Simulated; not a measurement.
# Rb2Y2S4, PBE: a self-consistent calculation at fixed positions

Program: an electronic-structure code (development build), plane waves with its own PAW datasets. The cell is a crystal's, with a point defect. It was generated, and needn't be a real material. It carries a charge of +1 e.

## Input

Lengths are in Å, energies in eV and positions fractional. Keys for the starting density, mixing and convergence are left out.

```yaml
crystal:
  lattice:
    - [6.156264, 3.628927, -0.10512]
    - [-1.987742, 3.517477, 0.0038]
    - [1.94963, 1.158742, 7.503341]
  atoms:
    - { symbol: Rb, position: [0.991103, 0.513972, 0.500695] }
    - { symbol: "Y", position: [0.496618, 0.065539, 0.505027] }
    - { symbol: "Y", position: [0.961202, 0.014755, 0.99964] }
    - { symbol: Rb, position: [0.5081, 0.487476, 0.991909] }
    - { symbol: S, position: [0.260843, 0.518388, 0.696327] }
    - { symbol: S, position: [0.788192, 0.005456, 0.701309] }
    - { symbol: S, position: [0.222985, 0.990923, 0.311812] }
    - { symbol: S, position: [0.713761, 0.553816, 0.291563] }
kpoints:
  mp_grid: { grid: [3, 5, 3], shift: [0.0, 0.5, 0.5] }
magnetization:
  spin_polarized: false
scf:
  occupations: { method: cold, width: 0.2325 }
  lower_state_search: "off"
hamiltonian:
  pseudopotentials: { kind: paw }
  xc: pbe
total_charge: 1
basis:
  ecutwfc: 420
```

## Result

- Free energy: -17854.7925 eV per cell, -2231.8491 eV per atom (its zero depends on the PAW datasets)
- Energy extrapolated to zero smearing: -17854.7902 eV per cell
- Valence electrons: 63
- k-points at the start of the run: 23
- Spin: not polarised

Electrons near each atom are the smooth valence density's integral over a sphere (radii in Å: Rb 1.40, Y 1.40, S 1.32). The spheres may overlap, only waves up to 11 Å⁻¹ are summed, and the values aren't ionic charges.

| Atom | Electrons |
|---|---|
| Rb 1 | 7.70 |
| Y 2 | 8.71 |
| Y 3 | 8.47 |
| Rb 4 | 7.49 |
| S 5 | 5.26 |
| S 6 | 5.23 |
| S 7 | 5.14 |
| S 8 | 5.27 |

Long-wave Fourier components of the smooth valence density, as the integral over the cell of the density times exp(-iG·r), in electrons:

| h k l | d, Å | Re | Im |
|---|---|---|---|
| 0 0 1 | 7.536 | -7.06 | 0.80 |
| 1 0 0 | 6.870 | 0.23 | 2.55 |
| 1 0 1 | 5.958 | 2.31 | 3.57 |
| 1 0 -1 | 4.498 | 1.61 | 2.13 |
| 0 1 0 | 4.040 | 1.80 | -1.47 |
| 1 0 2 | 3.770 | -0.08 | 0.90 |
| 0 0 2 | 3.768 | 11.6 | 0.14 |
| 0 1 1 | 3.564 | 1.23 | 0.59 |
| 0 1 -1 | 3.557 | -1.08 | 0.69 |
| 2 0 1 | 3.511 | -1.23 | 1.98 |
| 1 1 0 | 3.508 | 2.21 | 3.48 |
| 1 -1 0 | 3.457 | 2.90 | -1.42 |
| 2 0 0 | 3.435 | 8.77 | 2.61 |
| 1 1 1 | 3.369 | 8.24 | -0.15 |

This state isn't known to be the ground state.
